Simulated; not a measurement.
# Np2Os4, LDA: a self-consistent calculation at fixed positions

Program: an electronic-structure code (development build), plane waves with its own PAW datasets. The cell matches entry 1522345 of the Crystallography Open Database, at 1.028 times its volume per atom.

## Input

Lengths are in Å, energies in eV and positions fractional. Keys for the starting density, mixing and convergence are left out.

```yaml
crystal:
  lattice:
    - [0.0, 3.798905, 3.798905]
    - [3.798905, 0.0, 3.798905]
    - [3.798905, 3.798905, 0.0]
  atoms:
    - { symbol: Np, position: [0.0, 0.0, 0.0] }
    - { symbol: Np, position: [0.25, 0.25, 0.25] }
    - { symbol: Os, position: [0.625, 0.625, 0.625] }
    - { symbol: Os, position: [0.125, 0.625, 0.625] }
    - { symbol: Os, position: [0.625, 0.625, 0.125] }
    - { symbol: Os, position: [0.625, 0.125, 0.625] }
kpoints:
  mp_grid: { grid: [4, 4, 4], shift: [0.0, 0.0, 0.0] }
magnetization:
  spin_polarized: false
scf:
  occupations: { method: fermi_dirac }
  lower_state_search: "off"
hamiltonian:
  pseudopotentials: { kind: paw }
  xc: lda
basis:
  ecutwfc: 420
```

## Result

- Free energy: -72830.8514 eV per cell, -12138.4752 eV per atom (its zero depends on the PAW datasets)
- Energy extrapolated to zero smearing: -72830.5450 eV per cell
- Valence electrons: 94
- k-points at the start of the run: 8
- Spin: not polarised

Electrons near each atom are the smooth valence density's integral over a sphere (radii in Å: Np 1.40, Os 1.40). The spheres may overlap, only waves up to 11 Å⁻¹ are summed, and the values aren't ionic charges.

| Atom | Electrons |
|---|---|
| Np 1 | 12.14 |
| Np 2 | 12.14 |
| Os 3 | 15.00 |
| Os 4 | 15.00 |
| Os 5 | 15.00 |
| Os 6 | 15.00 |

Long-wave Fourier components of the smooth valence density, as the integral over the cell of the density times exp(-iG·r), in electrons:

| h k l | d, Å | Re | Im |
|---|---|---|---|
| 0 0 1 | 4.387 | -7.28 | 7.28 |
| 0 1 0 | 4.387 | -7.28 | 7.28 |
| 1 0 0 | 4.387 | -7.28 | 7.28 |
| 1 1 1 | 4.387 | -7.28 | -7.28 |
| 0 1 -1 | 2.686 | 10.7 | 0.00 |
| 1 0 -1 | 2.686 | 10.7 | 0.00 |
| 1 1 2 | 2.686 | 10.7 | 0.00 |
| 1 2 1 | 2.686 | 10.7 | 0.00 |
| 1 -1 0 | 2.686 | 10.7 | 0.00 |
| 2 1 1 | 2.686 | 10.7 | 0.00 |
| 1 1 -1 | 2.291 | 13.0 | -13.0 |
| 1 2 0 | 2.291 | 13.0 | 13.0 |
| 2 1 0 | 2.291 | 13.0 | 13.0 |
| 2 2 1 | 2.291 | 13.0 | -13.0 |

This state isn't known to be the ground state.
